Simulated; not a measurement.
# TiSe2Li, r2SCAN +U: a self-consistent calculation at fixed positions

Program: an electronic-structure code (development build), plane waves with its own PAW datasets. The cell is a known structure type with other elements put in, at an estimated volume. It was generated, and needn't be a real material.

## Input

Lengths are in Å, energies in eV and positions fractional. Keys for the starting density, mixing and convergence are left out.

```yaml
crystal:
  lattice:
    - [1.823339, 3.158114, 0.0]
    - [-1.823339, 3.158114, 0.0]
    - [0.0, 0.0, 6.523642]
  atoms:
    - { symbol: Ti, position: [0.0, 0.0, 0.0] }
    - { symbol: Se, position: [0.33333, 0.33334, 0.238] }
    - { symbol: Se, position: [0.66667, 0.66666, 0.762] }
    - { symbol: Li, position: [0.0, 0.0, 0.5] }
kpoints:
  mp_grid: { grid: [6, 6, 3], shift: [0.0, 0.0, 0.5] }
magnetization:
  spin_polarized: false
scf:
  occupations: { method: fermi_dirac }
  lower_state_search: "off"
hamiltonian:
  pseudopotentials: { kind: paw }
  xc: r2scan
  hubbard: { projectors: atomic, sites: [{ species: Ti, l: d, u_eff: 2.77 }] }
basis:
  ecutwfc: 500
```

## Result

- Free energy: -13668.2251 eV per cell, -3417.0563 eV per atom (its zero depends on the PAW datasets)
- Energy extrapolated to zero smearing: -13668.1841 eV per cell
- Valence electrons: 47
- k-points at the start of the run: 17
- Spin: not polarised

Electrons near each atom are the smooth valence density's integral over a sphere (radii in Å: Ti 1.40, Se 1.40, Li 1.40). The spheres may overlap, only waves up to 11 Å⁻¹ are summed, and the values aren't ionic charges.

| Atom | Electrons |
|---|---|
| Ti 1 | 10.81 |
| Se 2 | 15.22 |
| Se 3 | 15.22 |
| Li 4 | 2.65 |

Eigenvalues of the Hubbard occupation matrices (for one spin):

- Ti 1 3d: 0.27 0.32 0.32 0.48 0.48

Long-wave Fourier components of the smooth valence density, as the integral over the cell of the density times exp(-iG·r), in electrons:

| h k l | d, Å | Re | Im |
|---|---|---|---|
| 0 0 1 | 6.524 | 10.1 | 0.00 |
| 0 0 2 | 3.262 | -13.3 | 0.00 |
| 1 0 0 | 3.158 | -1.91 | 0.00 |
| 1 1 0 | 3.158 | -1.91 | 0.00 |
| 0 1 0 | 3.158 | -1.91 | 0.00 |
| 1 0 1 | 2.842 | -13.9 | 0.00 |
| 1 0 -1 | 2.842 | 22.5 | 0.00 |
| 1 1 1 | 2.842 | 22.5 | 0.00 |
| 1 1 -1 | 2.842 | -13.9 | 0.00 |
| 0 1 1 | 2.842 | -13.9 | 0.00 |
| 0 1 -1 | 2.842 | 22.5 | 0.00 |
| 0 1 2 | 2.269 | 13.5 | 0.00 |
| 0 1 -2 | 2.269 | 18.1 | 0.00 |
| 1 0 2 | 2.269 | 13.5 | 0.00 |

A later search on this cell and these settings reached a state 1.2 meV per atom lower, so the state above isn't the ground state.
